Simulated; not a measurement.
# I4InRb, PBE: a self-consistent calculation at fixed positions

Program: an electronic-structure code (development build), plane waves with its own PAW datasets. The cell is a known structure type with other elements put in, then strained and with its atoms displaced. It was generated, and needn't be a real material.

## Input

Lengths are in Å, energies in eV and positions fractional. Keys for the starting density, mixing and convergence are left out.

```yaml
crystal:
  lattice:
    - [-0.016582, 6.544173, 0.017077]
    - [6.537767, -0.016582, -0.021682]
    - [3.280949, 3.247762, -6.06121]
  atoms:
    - { symbol: I, position: [0.614208, 0.62033, 0.259727] }
    - { symbol: I, position: [0.35293, 0.8932, 0.759811] }
    - { symbol: I, position: [0.164335, 0.133559, 0.245602] }
    - { symbol: I, position: [0.894883, 0.328827, 0.747807] }
    - { symbol: In, position: [0.784448, 0.228639, 0.500774] }
    - { symbol: Rb, position: [0.529545, 0.516916, 0.959403] }
kpoints:
  mp_grid: { grid: [3, 3, 3], shift: [0.0, 0.0, 0.5] }
magnetization:
  spin_polarized: false
scf:
  occupations: { method: methfessel_paxton, width: 0.0217 }
  lower_state_search: "off"
hamiltonian:
  pseudopotentials: { kind: paw }
  xc: pbe
basis:
  ecutwfc: 420
```

## Result

- Free energy: -38918.4193 eV per cell, -6486.4032 eV per atom (its zero depends on the PAW datasets)
- Energy extrapolated to zero smearing: -38918.4193 eV per cell
- Valence electrons: 90
- k-points at the start of the run: 14
- Spin: not polarised

Electrons near each atom are the smooth valence density's integral over a sphere (radii in Å: I 1.40, In 1.40, Rb 1.40). The spheres may overlap, only waves up to 11 Å⁻¹ are summed, and the values aren't ionic charges.

| Atom | Electrons |
|---|---|
| I 1 | 15.12 |
| I 2 | 15.15 |
| I 3 | 15.18 |
| I 4 | 15.20 |
| In 5 | 11.41 |
| Rb 6 | 7.75 |

Long-wave Fourier components of the smooth valence density, as its integral over the cell times exp(-iG·r), in electrons:

| h k l | d, Å | Re | Im |
|---|---|---|---|
| 0 0 1 | 6.059 | -3.89 | 1.83 |
| 1 0 0 | 5.771 | -5.39 | 6.17 |
| 0 1 1 | 5.770 | -3.62 | 14.8 |
| 1 0 1 | 5.745 | -9.34 | -6.51 |
| 0 1 0 | 5.738 | -1.89 | -14.4 |
| 1 -1 0 | 4.637 | -1.61 | 2.88 |
| 1 1 1 | 4.613 | -3.19 | 5.64 |
| 1 -1 -1 | 3.697 | 15.9 | 40.9 |
| 1 1 2 | 3.672 | 15.8 | 46.9 |
| 1 1 0 | 3.669 | 13.6 | -48.7 |
| 1 -1 1 | 3.667 | 8.74 | -48.1 |
| 0 1 2 | 3.446 | -8.80 | -6.56 |
| 1 0 -1 | 3.445 | -5.84 | -12.0 |
| 1 0 2 | 3.429 | -2.39 | 8.23 |

This state isn't known to be the ground state.
